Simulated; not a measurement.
# Co3Re2Ba2, r2SCAN: a self-consistent calculation at fixed positions

Program: an electronic-structure code (development build), plane waves with its own PAW datasets. The cell is a known structure type with other elements put in, at an estimated volume. It was generated, and needn't be a real material.

## Input

Lengths are in Å, energies in eV and positions fractional. Keys for the starting density, mixing and convergence are left out.

```yaml
crystal:
  lattice:
    - [2.744986, 4.75445, 0.0]
    - [-2.744986, 4.75445, 0.0]
    - [0.0, -3.16963, 4.484082]
  atoms:
    - { symbol: Co, position: [0.0, 0.0, 0.5] }
    - { symbol: Co, position: [0.5, 0.0, 0.5] }
    - { symbol: Co, position: [0.0, 0.5, 0.5] }
    - { symbol: Re, position: [0.283, 0.283, 0.849] }
    - { symbol: Re, position: [0.717, 0.717, 0.151] }
    - { symbol: Ba, position: [0.5, 0.5, 0.5] }
    - { symbol: Ba, position: [0.0, 0.0, 0.0] }
kpoints:
  mp_grid: { grid: [4, 4, 4], shift: [0.0, 0.0, 0.0] }
magnetization:
  spin_polarized: false
scf:
  occupations: { method: gaussian, width: 0.1711 }
  lower_state_search: "off"
hamiltonian:
  pseudopotentials: { kind: paw }
  xc: r2scan
basis:
  ecutwfc: 500
```

## Result

- Free energy: -49073.9662 eV per cell, -7010.5666 eV per atom (its zero depends on the PAW datasets)
- Energy extrapolated to zero smearing: -49073.8984 eV per cell
- Valence electrons: 101
- k-points at the start of the run: 13
- Spin: not polarised

Electrons near each atom are the smooth valence density's integral over a sphere (radii in Å: Co 1.39, Re 1.40, Ba 1.40). The spheres may overlap, only waves up to 11 Å⁻¹ are summed, and the values aren't ionic charges.

| Atom | Electrons |
|---|---|
| Co 1 | 17.52 |
| Co 2 | 17.52 |
| Co 3 | 17.52 |
| Re 4 | 14.00 |
| Re 5 | 14.00 |
| Ba 6 | 7.79 |
| Ba 7 | 7.75 |

Long-wave Fourier components of the smooth valence density, as its integral over the cell times exp(-iG·r), in electrons:

| h k l | d, Å | Re | Im |
|---|---|---|---|
| 0 0 1 | 4.484 | -31.2 | 0.00 |
| 0 1 0 | 4.483 | 10.1 | 0.00 |
| 1 0 0 | 4.483 | 10.1 | 0.00 |
| 1 1 -1 | 4.483 | 10.1 | 0.00 |
| 0 1 -1 | 3.882 | -22.8 | 0.00 |
| 1 0 -1 | 3.882 | -22.8 | 0.00 |
| 1 1 0 | 3.882 | -22.8 | 0.00 |
| 0 1 1 | 2.746 | 3.86 | 0.00 |
| 1 0 1 | 2.746 | 3.86 | 0.00 |
| 1 1 -2 | 2.746 | 3.86 | 0.00 |
| 1 -1 0 | 2.745 | 8.45 | 0.00 |
| 1 2 -1 | 2.745 | 8.45 | 0.00 |
| 2 1 -1 | 2.745 | 8.45 | 0.00 |
| 0 1 -2 | 2.341 | 0.51 | 0.00 |

This state isn't known to be the ground state.
